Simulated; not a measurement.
# SeK2Y6, a composed functional: a self-consistent calculation at fixed positions

Program: an electronic-structure code (development build), plane waves with its own PAW datasets. The cell is a known structure type with other elements put in, at an estimated volume. It was generated, and needn't be a real material.

## Input

Lengths are in Å, energies in eV and positions fractional. Keys for the starting density, mixing and convergence are left out.

```yaml
crystal:
  lattice:
    - [0.0, 7.089504, 0.0]
    - [7.089504, 0.0, 0.0]
    - [3.544752, 3.544752, -5.01308]
  atoms:
    - { symbol: Se, position: [0.0, 0.0, 0.0] }
    - { symbol: K, position: [0.25, 0.75, 0.5] }
    - { symbol: K, position: [0.75, 0.25, 0.5] }
    - { symbol: "Y", position: [0.25, 0.25, 0.5] }
    - { symbol: "Y", position: [0.75, 0.75, 0.5] }
    - { symbol: "Y", position: [0.251, 0.251, 0.0] }
    - { symbol: "Y", position: [0.251, 0.749, 0.0] }
    - { symbol: "Y", position: [0.749, 0.749, 0.0] }
    - { symbol: "Y", position: [0.749, 0.251, 0.0] }
kpoints:
  mp_grid: { grid: [3, 3, 4], shift: [0.5, 0.5, 0.0] }
magnetization:
  spin_polarized: false
scf:
  occupations: { method: fermi_dirac }
  lower_state_search: "off"
hamiltonian:
  pseudopotentials: { kind: paw }
  xc: { exchange: slater, correlation: pbe }
basis:
  ecutwfc: 420
```

## Result

- Free energy: -30506.4471 eV per cell, -3389.6052 eV per atom (its zero depends on the PAW datasets)
- Energy extrapolated to zero smearing: -30506.2444 eV per cell
- Valence electrons: 100
- k-points at the start of the run: 14
- Spin: not polarised

Electrons near each atom are the smooth valence density's integral over a sphere (radii in Å: Se 1.40, K 1.40, Y 1.40). The spheres may overlap, only waves up to 11 Å⁻¹ are summed, and the values aren't ionic charges.

| Atom | Electrons |
|---|---|
| Se 1 | 15.88 |
| K 2 | 7.97 |
| K 3 | 7.97 |
| Y 4 | 9.01 |
| Y 5 | 9.01 |
| Y 6 | 9.01 |
| Y 7 | 9.01 |
| Y 8 | 9.01 |
| Y 9 | 9.01 |

Long-wave Fourier components of the smooth valence density, as its integral over the cell times exp(-iG·r), in electrons:

| h k l | d, Å | Re | Im |
|---|---|---|---|
| 0 1 0 | 5.789 | 14.1 | 0.00 |
| 0 1 1 | 5.789 | 14.1 | 0.00 |
| 1 0 0 | 5.789 | 14.1 | 0.00 |
| 1 0 1 | 5.789 | 14.1 | 0.00 |
| 0 0 1 | 5.013 | 15.9 | 0.00 |
| 1 1 1 | 5.013 | 15.9 | 0.00 |
| 1 -1 0 | 5.013 | 15.9 | 0.00 |
| 1 1 0 | 3.545 | 11.2 | 0.00 |
| 1 1 2 | 3.545 | 11.2 | 0.00 |
| 1 -1 1 | 3.545 | 11.2 | 0.00 |
| 1 -1 -1 | 3.545 | 11.2 | 0.00 |
| 0 2 1 | 3.545 | 11.2 | 0.00 |
| 2 0 1 | 3.545 | 11.2 | 0.00 |
| 0 1 2 | 3.023 | 10.7 | 0.00 |

This state isn't known to be the ground state.
